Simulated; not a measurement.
# Zr4O8, r2SCAN: a self-consistent calculation at fixed positions

Program: an electronic-structure code (development build), plane waves with its own PAW datasets. The cell matches entry 9007485 of the Crystallography Open Database, at 0.962 times its volume per atom.

## Input

Lengths are in Å, energies in eV and positions fractional. Keys for the starting density, mixing and convergence are left out.

```yaml
crystal:
  lattice:
    - [5.07819912, 0.0, 0.0]
    - [0.0, 5.13988764, 0.0]
    - [-0.84077014, 0.0, 5.17388048]
  atoms:
    - { symbol: Zr, position: [0.2758, 0.0411, 0.2082] }
    - { symbol: Zr, position: [0.7242, 0.5411, 0.2918] }
    - { symbol: Zr, position: [0.7242, 0.9589, 0.7918] }
    - { symbol: Zr, position: [0.2758, 0.4589, 0.7082] }
    - { symbol: O, position: [0.0703, 0.3359, 0.3406] }
    - { symbol: O, position: [0.9297, 0.8359, 0.1594] }
    - { symbol: O, position: [0.9297, 0.6641, 0.6594] }
    - { symbol: O, position: [0.0703, 0.1641, 0.8406] }
    - { symbol: O, position: [0.4423, 0.7549, 0.4789] }
    - { symbol: O, position: [0.5577, 0.2549, 0.0211] }
    - { symbol: O, position: [0.5577, 0.2451, 0.5211] }
    - { symbol: O, position: [0.4423, 0.7451, 0.9789] }
kpoints:
  mp_grid: { grid: [4, 4, 4], shift: [0.5, 0.0, 0.5] }
magnetization:
  spin_polarized: false
scf:
  occupations: { method: fermi_dirac }
  lower_state_search: "off"
hamiltonian:
  pseudopotentials: { kind: paw }
  xc: r2scan
basis:
  ecutwfc: 500
```

## Result

- Free energy: -21352.6593 eV per cell, -1779.3883 eV per atom (its zero depends on the PAW datasets)
- Energy extrapolated to zero smearing: -21352.6593 eV per cell
- Valence electrons: 96
- k-points at the start of the run: 24
- Spin: not polarised

Electrons near each atom are the smooth valence density's integral over a sphere (radii in Å: Zr 1.40, O 0.95). The spheres may overlap, only waves up to 11 Å⁻¹ are summed, and the values aren't ionic charges.

| Atom | Electrons |
|---|---|
| Zr 1 | 10.42 |
| Zr 2 | 10.42 |
| Zr 3 | 10.42 |
| Zr 4 | 10.42 |
| O 5 | 5.87 |
| O 6 | 5.87 |
| O 7 | 5.87 |
| O 8 | 5.87 |
| O 9 | 5.85 |
| O 10 | 5.85 |
| O 11 | 5.85 |
| O 12 | 5.85 |

Long-wave Fourier components of the smooth valence density, as its integral over the cell times exp(-iG·r), in electrons:

| h k l | d, Å | Re | Im |
|---|---|---|---|
| 1 0 0 | 5.012 | -6.24 | 0.00 |
| 0 1 1 | 3.646 | 12.1 | 0.00 |
| 0 1 -1 | 3.646 | 12.1 | 0.00 |
| 1 1 0 | 3.588 | -7.24 | 0.00 |
| 1 -1 0 | 3.588 | 7.24 | 0.00 |
| 1 1 -1 | 3.121 | 23.2 | 0.00 |
| 1 -1 -1 | 3.121 | 23.2 | 0.00 |
| 1 1 1 | 2.802 | -12.6 | 0.00 |
| 1 -1 1 | 2.802 | -12.6 | 0.00 |
| 0 0 2 | 2.587 | -8.00 | 0.00 |
| 0 2 0 | 2.570 | -7.33 | 0.00 |
| 2 0 0 | 2.506 | 4.45 | 0.00 |
| 1 0 -2 | 2.466 | -16.2 | 0.00 |
| 0 1 2 | 2.311 | 5.53 | 0.00 |

This state isn't known to be the ground state.
